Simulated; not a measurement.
# ClLuO4Bi2, r2SCANh: a self-consistent calculation at fixed positions

Program: an electronic-structure code (development build), plane waves with its own PAW datasets. The cell is a known structure type with other elements put in, at an estimated volume, with no exact symmetry. It was generated, and needn't be a real material.

## Input

Lengths are in Å, energies in eV and positions fractional. Keys for the starting density, mixing and convergence are left out.

```yaml
crystal:
  lattice:
    - [3.92850194, 0.00691245, 0.00283108]
    - [0.00691245, 3.95520468, 0.00087126]
    - [0.00655667, 0.00201845, 9.12457195]
  atoms:
    - { symbol: Cl, position: [0.005289, 0.937079, 0.487842] }
    - { symbol: Lu, position: [0.016239, 0.997164, 0.013488] }
    - { symbol: O, position: [0.497036, 0.015202, 0.852453] }
    - { symbol: O, position: [0.091398, 0.516866, 0.862156] }
    - { symbol: O, position: [0.576587, 0.974712, 0.146659] }
    - { symbol: O, position: [0.992866, 0.502367, 0.14292] }
    - { symbol: Bi, position: [0.536701, 0.540266, 0.732287] }
    - { symbol: Bi, position: [0.473257, 0.47113, 0.284908] }
kpoints:
  mp_grid: { grid: [3, 3, 1], shift: [0, 0, 0] }
magnetization:
  spin_polarized: false
scf:
  occupations: { method: methfessel_paxton, width: 0.0501 }
hamiltonian:
  pseudopotentials: { kind: paw }
  xc: r2scanh
basis:
  ecutwfc: 500
```

## Result

The hybrid ran on the mesh above. Its free energy and density were then corrected to a 5×5×2 mesh, by adding the change that an r2SCAN run showed between the two meshes.

- Free energy: -42924.6547 eV per cell, -5365.5818 eV per atom (its zero depends on the PAW datasets)
- Valence electrons: 86
- k-points at the start of the run: 5
- Spin: not polarised

Electrons near each atom are the smooth valence density's integral over a sphere (radii in Å: Cl 1.28, Lu 1.40, O 0.95, Bi 1.40). The spheres may overlap, only waves up to 11 Å⁻¹ are summed, and the values aren't ionic charges.

| Atom | Electrons |
|---|---|
| Cl 1 | 6.19 |
| Lu 2 | 22.90 |
| O 3 | 5.69 |
| O 4 | 5.70 |
| O 5 | 5.70 |
| O 6 | 5.69 |
| Bi 7 | 12.69 |
| Bi 8 | 12.51 |

Long-wave Fourier components of the smooth valence density, as its integral over the cell times exp(-iG·r), in electrons:

| h k l | d, Å | Re | Im |
|---|---|---|---|
| 0 0 1 | 9.125 | 27.1 | -2.32 |
| 0 0 2 | 4.562 | 0.19 | -0.44 |
| 0 1 0 | 3.955 | 4.75 | 3.84 |
| 1 0 0 | 3.929 | 4.77 | -1.80 |
| 0 1 1 | 3.630 | 14.4 | -2.47 |
| 0 1 -1 | 3.628 | 20.6 | 1.10 |
| 1 0 1 | 3.610 | 18.0 | -5.19 |
| 1 0 -1 | 3.606 | 17.1 | 1.16 |
| 0 0 3 | 3.042 | 4.15 | -6.12 |
| 0 1 2 | 2.989 | 35.2 | -3.08 |
| 0 1 -2 | 2.988 | 32.1 | 4.82 |
| 1 0 2 | 2.979 | 40.7 | -7.68 |
| 1 0 -2 | 2.975 | 29.7 | 2.35 |
| 1 1 0 | 2.792 | 16.4 | 3.16 |

This state isn't known to be the ground state.
